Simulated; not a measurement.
# Rb2Br6Mn2, a composed functional: a self-consistent calculation at fixed positions

Program: an electronic-structure code (development build), plane waves with its own PAW datasets. The cell matches entry 1532234 of the Crystallography Open Database, at 0.978 times its volume per atom.

## Input

Lengths are in Å, energies in eV and positions fractional. Keys for the starting density, mixing and convergence are left out.

```yaml
crystal:
  lattice:
    - [3.703149, 6.414041, 0.0]
    - [-3.703149, 6.414041, 0.0]
    - [0.0, 0.0, 6.494159]
  atoms:
    - { symbol: Rb, position: [0.3333, 0.3334, 0.75] }
    - { symbol: Rb, position: [0.6666, 0.6667, 0.25] }
    - { symbol: Br, position: [0.16, 0.16, 0.25] }
    - { symbol: Br, position: [0.84, 0.32, 0.75] }
    - { symbol: Br, position: [0.68, 0.16, 0.25] }
    - { symbol: Br, position: [0.84, 0.84, 0.75] }
    - { symbol: Br, position: [0.16, 0.68, 0.25] }
    - { symbol: Br, position: [0.32, 0.84, 0.75] }
    - { symbol: Mn, position: [0.0, 0.0, 0.0] }
    - { symbol: Mn, position: [0.0, 0.0, 0.5] }
kpoints:
  mp_grid: { grid: [3, 3, 3], shift: [0.0, 0.0, 0.0] }
magnetization:
  spin_polarized: false
scf:
  occupations: { method: fermi_dirac }
  lower_state_search: "off"
hamiltonian:
  pseudopotentials: { kind: paw }
  xc: { exchange: { rpw86: 0.12, pbe: 0.88 }, correlation: pbe }
basis:
  ecutwfc: 420
```

## Result

- Free energy: -31078.6144 eV per cell, -3107.8614 eV per atom (its zero depends on the PAW datasets)
- Energy extrapolated to zero smearing: -31078.4227 eV per cell
- Valence electrons: 90
- k-points at the start of the run: 8
- Spin: not polarised

Electrons near each atom are the smooth valence density's integral over a sphere (radii in Å: Rb 1.40, Br 1.40, Mn 1.40). The spheres may overlap, only waves up to 11 Å⁻¹ are summed, and the values aren't ionic charges.

| Atom | Electrons |
|---|---|
| Rb 1 | 7.42 |
| Rb 2 | 7.42 |
| Br 3 | 6.08 |
| Br 4 | 6.08 |
| Br 5 | 6.08 |
| Br 6 | 6.08 |
| Br 7 | 6.08 |
| Br 8 | 6.08 |
| Mn 9 | 14.17 |
| Mn 10 | 14.17 |

Long-wave Fourier components of the smooth valence density, as its integral over the cell times exp(-iG·r), in electrons:

| h k l | d, Å | Re | Im |
|---|---|---|---|
| 0 1 0 | 6.414 | 27.5 | 0.00 |
| 1 0 0 | 6.414 | 27.5 | 0.00 |
| 1 1 0 | 6.414 | 27.5 | 0.00 |
| 0 1 1 | 4.564 | 3.03 | 0.00 |
| 0 1 -1 | 4.564 | -3.03 | 0.00 |
| 1 0 1 | 4.564 | 3.03 | 0.00 |
| 1 0 -1 | 4.564 | -3.03 | 0.00 |
| 1 1 1 | 4.564 | -3.03 | 0.00 |
| 1 1 -1 | 4.564 | 3.03 | 0.00 |
| 1 -1 0 | 3.703 | 25.6 | 0.01 |
| 1 2 0 | 3.703 | 25.6 | 0.00 |
| 2 1 0 | 3.703 | 25.6 | 0.00 |
| 0 0 2 | 3.247 | -7.28 | 0.00 |
| 0 2 0 | 3.207 | 7.50 | 0.00 |

This state isn't known to be the ground state.
